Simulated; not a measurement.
# KGaS2O8, LDA with spin-orbit coupling: a self-consistent calculation at fixed positions

Program: an electronic-structure code (development build), plane waves with its own PAW datasets. The cell is a known structure type with other elements put in, at an estimated volume. It was generated, and needn't be a real material.

## Input

Lengths are in Å, energies in eV and positions fractional. Keys for the starting density, mixing and convergence are left out.

```yaml
crystal:
  lattice:
    - [4.693036, 0.0, 0.0]
    - [-2.346518, 4.064293, 0.0]
    - [0.0, 0.0, 7.938073]
  atoms:
    - { symbol: K, position: [0.0, 0.0, 0.0] }
    - { symbol: Ga, position: [0.0, 0.0, 0.5] }
    - { symbol: S, position: [0.3333, 0.6667, 0.222] }
    - { symbol: S, position: [0.6667, 0.3333, 0.778] }
    - { symbol: O, position: [0.3333, 0.6667, 0.016] }
    - { symbol: O, position: [0.6667, 0.3333, 0.984] }
    - { symbol: O, position: [0.328, 0.344, 0.317] }
    - { symbol: O, position: [0.656, 0.984, 0.317] }
    - { symbol: O, position: [0.016, 0.672, 0.317] }
    - { symbol: O, position: [0.344, 0.328, 0.683] }
    - { symbol: O, position: [0.984, 0.656, 0.683] }
    - { symbol: O, position: [0.672, 0.016, 0.683] }
kpoints:
  mp_grid: { grid: [5, 5, 3], shift: [0.0, 0.0, 0.5] }
magnetization:
  noncollinear: true
  spin_orbit: true
scf:
  occupations: { method: fermi_dirac, width: 0.0219 }
hamiltonian:
  pseudopotentials: { kind: paw_fr }
  xc: lda
basis:
  ecutwfc: 420
```

## Result

- Free energy: -11376.7302 eV per cell, -948.0609 eV per atom (its zero depends on the PAW datasets)
- Energy extrapolated to zero smearing: -11376.7302 eV per cell
- Valence electrons: 82
- k-points at the start of the run: 24
- Spin: spinor wavefunctions, with every site's spin moment under 0.01 μB

Electrons near each atom are the smooth valence density's integral over a sphere (radii in Å: K 1.40, Ga 1.40, S 1.32, O 0.95). The spheres may overlap, only waves up to 11 Å⁻¹ are summed, and the values aren't ionic charges.

| Atom | Electrons |
|---|---|
| K 1 | 7.91 |
| Ga 2 | 11.82 |
| S 3 | 7.12 |
| S 4 | 7.12 |
| O 5 | 5.61 |
| O 6 | 5.61 |
| O 7 | 5.62 |
| O 8 | 5.62 |
| O 9 | 5.62 |
| O 10 | 5.62 |
| O 11 | 5.62 |
| O 12 | 5.62 |

Long-wave Fourier components of the smooth valence density, as its integral over the cell times exp(-iG·r), in electrons:

| h k l | d, Å | Re | Im |
|---|---|---|---|
| 0 0 1 | 7.938 | -4.84 | 0.00 |
| 0 1 0 | 4.064 | 7.67 | 0.00 |
| 1 0 0 | 4.064 | 7.67 | 0.00 |
| 1 -1 0 | 4.064 | 7.66 | 0.00 |
| 0 0 2 | 3.969 | -0.31 | 0.00 |
| 0 1 1 | 3.618 | -1.86 | 0.00 |
| 0 1 -1 | 3.618 | -16.1 | 0.00 |
| 1 0 1 | 3.618 | -16.1 | 0.00 |
| 1 0 -1 | 3.618 | -1.86 | 0.00 |
| 1 -1 1 | 3.618 | -1.87 | 0.00 |
| 1 -1 -1 | 3.618 | -16.1 | 0.00 |
| 0 1 2 | 2.840 | 13.0 | 0.00 |
| 0 1 -2 | 2.840 | 9.55 | 0.00 |
| 1 0 2 | 2.840 | 9.55 | 0.00 |

This state isn't known to be the ground state.
